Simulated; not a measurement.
# Cu4Te4, PBE: a self-consistent calculation at fixed positions

Program: an electronic-structure code (development build), plane waves with its own PAW datasets. The cell is a known structure type with other elements put in, at an estimated volume. It was generated, and needn't be a real material.

## Input

Lengths are in Å, energies in eV and positions fractional. Keys for the starting density, mixing and convergence are left out.

```yaml
crystal:
  lattice:
    - [0.0, 7.02143, 0.0]
    - [4.053826, 0.0, 0.0]
    - [0.0, 0.0, 5.485011]
  atoms:
    - { symbol: Cu, position: [0.0, 0.0, 0.0], spin: 1, spin_axis: [-0.29692, -0.93873, -0.175] }
    - { symbol: Cu, position: [0.5, 0.5, 0.0], spin: 1, spin_axis: [0.12695, 0.4144, 0.90119] }
    - { symbol: Cu, position: [0.0, 0.0, 0.5], spin: 1, spin_axis: [-0.39404, -0.52211, -0.75639] }
    - { symbol: Cu, position: [0.5, 0.5, 0.5], spin: 1, spin_axis: [0.88926, -0.18379, -0.41884] }
    - { symbol: Te, position: [0.333335, 0.999995, 0.25] }
    - { symbol: Te, position: [0.833335, 0.499995, 0.25] }
    - { symbol: Te, position: [0.166665, 0.499995, 0.75] }
    - { symbol: Te, position: [0.666665, 0.999995, 0.75] }
kpoints:
  mp_grid: { grid: [3, 5, 4], shift: [0.5, 0.5, 0.0] }
magnetization:
  noncollinear: true
  spin_orbit: false
scf:
  occupations: { method: fermi_dirac, width: 0.0767 }
hamiltonian:
  pseudopotentials: { kind: paw }
  xc: pbe
basis:
  ecutwfc: 420
```

## Result

- Free energy: -54420.1878 eV per cell, -6802.5235 eV per atom (its zero depends on the PAW datasets)
- Energy extrapolated to zero smearing: -54420.1545 eV per cell
- Valence electrons: 140
- k-points at the start of the run: 21
- Spin: spinor wavefunctions, with every site's spin moment under 0.01 μB

Electrons near each atom are the smooth valence density's integral over a sphere (radii in Å: Cu 1.40, Te 1.40). The spheres may overlap, only waves up to 11 Å⁻¹ are summed, and the values aren't ionic charges.

| Atom | Electrons |
|---|---|
| Cu 1 | 18.62 |
| Cu 2 | 18.62 |
| Cu 3 | 18.62 |
| Cu 4 | 18.62 |
| Te 5 | 14.11 |
| Te 6 | 14.11 |
| Te 7 | 14.11 |
| Te 8 | 14.11 |

Long-wave Fourier components of the smooth valence density, as the integral over the cell of the density times exp(-iG·r), in electrons:

| h k l | d, Å | Re | Im |
|---|---|---|---|
| 1 1 0 | 3.511 | 40.8 | 0.00 |
| 1 -1 0 | 3.511 | 40.8 | 0.00 |
| 2 0 0 | 3.511 | 40.8 | 0.00 |
| 1 1 1 | 2.957 | -32.0 | 0.00 |
| 1 1 -1 | 2.957 | 32.0 | 0.00 |
| 1 -1 1 | 2.957 | -32.0 | 0.00 |
| 1 -1 -1 | 2.957 | 32.0 | 0.00 |
| 2 0 1 | 2.957 | 32.0 | 0.00 |
| 2 0 -1 | 2.957 | -32.0 | 0.00 |
| 0 0 2 | 2.743 | 21.3 | 0.00 |
| 1 1 2 | 2.161 | 61.4 | 0.00 |
| 1 1 -2 | 2.161 | 61.4 | 0.00 |
| 1 -1 2 | 2.161 | 61.4 | 0.00 |
| 1 -1 -2 | 2.161 | 61.4 | 0.00 |

This state isn't known to be the ground state.
